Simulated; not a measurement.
# As2Rh2La2, HSE06: a self-consistent calculation at fixed positions

Program: an electronic-structure code (development build), plane waves with its own PAW datasets. The cell matches entry 1532308 of the Crystallography Open Database, at 0.979 times its volume per atom.

## Input

Lengths are in Å, energies in eV and positions fractional. Keys for the starting density, mixing and convergence are left out.

```yaml
crystal:
  lattice:
    - [-2.0790295, 2.0790295, 7.423332]
    - [2.0790295, -2.0790295, 7.423332]
    - [2.0790295, 2.0790295, -7.423332]
  atoms:
    - { symbol: As, position: [0.0, 0.0, 0.0] }
    - { symbol: As, position: [0.75, 0.25, 0.5] }
    - { symbol: Rh, position: [0.16511, 0.16511, 0.0], spin: 1.0 }
    - { symbol: Rh, position: [0.91511, 0.41511, 0.5], spin: 1.0 }
    - { symbol: La, position: [0.5808, 0.5808, 0.0] }
    - { symbol: La, position: [0.3308, 0.8308, 0.5] }
kpoints:
  mp_grid: { grid: [3, 3, 4], shift: [0, 0, 0] }
magnetization:
  spin_polarized: true
scf:
  occupations: { method: fermi_dirac }
hamiltonian:
  pseudopotentials: { kind: paw }
  xc: hse06
basis:
  ecutwfc: 420
```

## Result

The hybrid ran on the mesh above. Its free energy and density were then corrected to a 5×5×6 mesh, by adding the change that a PBE run showed between the two meshes.

- Free energy: -35041.0651 eV per cell, -5840.1775 eV per atom (its zero depends on the PAW datasets)
- Valence electrons: 86
- k-points at the start of the run: 14
- Spin: collinear, with every site's spin moment under 0.01 μB

Electrons near each atom are the smooth valence density's integral over a sphere (radii in Å: As 1.40, Rh 1.40, La 1.40). The spheres may overlap, only waves up to 11 Å⁻¹ are summed, and the values aren't ionic charges.

| Atom | Electrons |
|---|---|
| As 1 | 14.44 |
| As 2 | 14.44 |
| Rh 3 | 16.55 |
| Rh 4 | 16.55 |
| La 5 | 8.17 |
| La 6 | 8.17 |

Long-wave Fourier components of the smooth valence density, as its integral over the cell times exp(-iG·r), in electrons:

| h k l | d, Å | Re | Im |
|---|---|---|---|
| 0 1 0 | 4.004 | 4.92 | -21.6 |
| 0 1 -1 | 4.004 | 21.6 | 4.92 |
| 1 0 0 | 4.004 | 21.6 | 4.92 |
| 1 0 -1 | 4.004 | 4.92 | -21.6 |
| 2 2 -2 | 3.712 | 4.61 | 11.5 |
| 1 2 -2 | 3.183 | 2.95 | 5.10 |
| 1 2 -1 | 3.183 | -5.10 | 2.94 |
| 2 1 -2 | 3.183 | -5.10 | 2.95 |
| 2 1 -1 | 3.183 | 2.94 | 5.10 |
| 0 2 -1 | 2.734 | 12.8 | -23.0 |
| 1 1 0 | 2.734 | 12.8 | -23.0 |
| 1 1 -2 | 2.734 | 12.7 | -23.0 |
| 2 0 -1 | 2.734 | 12.8 | -23.0 |
| 2 3 -2 | 2.416 | 23.7 | -5.47 |

This state isn't known to be the ground state.
